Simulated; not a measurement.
# Nd4F4S4, PBE: a self-consistent calculation at fixed positions

Program: an electronic-structure code (development build), plane waves with its own PAW datasets. The cell is strained, with displaced atoms. It was generated, and needn't be a real material.

## Input

Lengths are in Å, energies in eV and positions fractional. Keys for the starting density, mixing and convergence are left out.

```yaml
crystal:
  lattice:
    - [8.021573, -0.028419, -0.035695]
    - [-0.014209, 3.918851, 0.044015]
    - [3.979408, 0.063176, 7.148134]
  atoms:
    - { symbol: Nd, position: [0.01565, 0.302917, 0.20733] }
    - { symbol: Nd, position: [0.506807, 0.20723, 0.231815] }
    - { symbol: Nd, position: [0.491042, 0.814526, 0.754612] }
    - { symbol: Nd, position: [0.988461, 0.765232, 0.788368] }
    - { symbol: F, position: [0.387803, 0.286202, 0.999502] }
    - { symbol: F, position: [0.893495, 0.226978, 0.992107] }
    - { symbol: F, position: [0.162947, 0.716029, 0.975394] }
    - { symbol: F, position: [0.619184, 0.780101, 0.01788] }
    - { symbol: S, position: [0.321853, 0.314444, 0.61755] }
    - { symbol: S, position: [0.790115, 0.247619, 0.626985] }
    - { symbol: S, position: [0.195028, 0.774168, 0.342048] }
    - { symbol: S, position: [0.731349, 0.739354, 0.365384] }
kpoints:
  mp_grid: { grid: [3, 5, 3], shift: [0.0, 0.5, 0.5] }
magnetization:
  spin_polarized: false
scf:
  occupations: { method: fermi_dirac }
  lower_state_search: "off"
hamiltonian:
  pseudopotentials: { kind: paw }
  xc: pbe
basis:
  ecutwfc: 420
```

## Result

- Free energy: -36181.5366 eV per cell, -3015.1280 eV per atom (its zero depends on the PAW datasets)
- Energy extrapolated to zero smearing: -36180.2777 eV per cell
- Valence electrons: 108
- k-points at the start of the run: 23
- Spin: not polarised

Electrons near each atom are the smooth valence density's integral over a sphere (radii in Å: Nd 1.40, F 0.96, S 1.32). The spheres may overlap, only waves up to 11 Å⁻¹ are summed, and the values aren't ionic charges.

| Atom | Electrons |
|---|---|
| Nd 1 | 11.49 |
| Nd 2 | 11.44 |
| Nd 3 | 11.46 |
| Nd 4 | 11.40 |
| F 5 | 6.69 |
| F 6 | 6.73 |
| F 7 | 6.73 |
| F 8 | 6.71 |
| S 9 | 5.37 |
| S 10 | 5.31 |
| S 11 | 5.33 |
| S 12 | 5.37 |

Long-wave Fourier components of the smooth valence density, as the integral over the cell of the density times exp(-iG·r), in electrons:

| h k l | d, Å | Re | Im |
|---|---|---|---|
| 0 0 1 | 7.165 | 20.3 | -0.28 |
| 1 0 0 | 7.025 | -1.20 | -1.21 |
| 1 0 1 | 6.973 | 2.76 | -2.52 |
| 1 0 -1 | 4.120 | 2.14 | -1.83 |
| 1 0 2 | 4.088 | 1.43 | 4.79 |
| 2 0 1 | 4.011 | 3.08 | -0.22 |
| 0 1 0 | 3.918 | 1.94 | 0.24 |
| 0 0 2 | 3.582 | -8.06 | -0.94 |
| 2 0 0 | 3.513 | 19.8 | 1.63 |
| 2 0 2 | 3.487 | -21.7 | -0.96 |
| 0 1 1 | 3.470 | -19.0 | 2.49 |
| 1 -1 0 | 3.447 | -6.38 | 3.37 |
| 1 1 1 | 3.422 | -1.75 | 5.40 |
| 1 -1 1 | 3.409 | -2.60 | 4.83 |

This state isn't known to be the ground state. Spin polarisation was switched off, and a magnetic state may lie much lower.
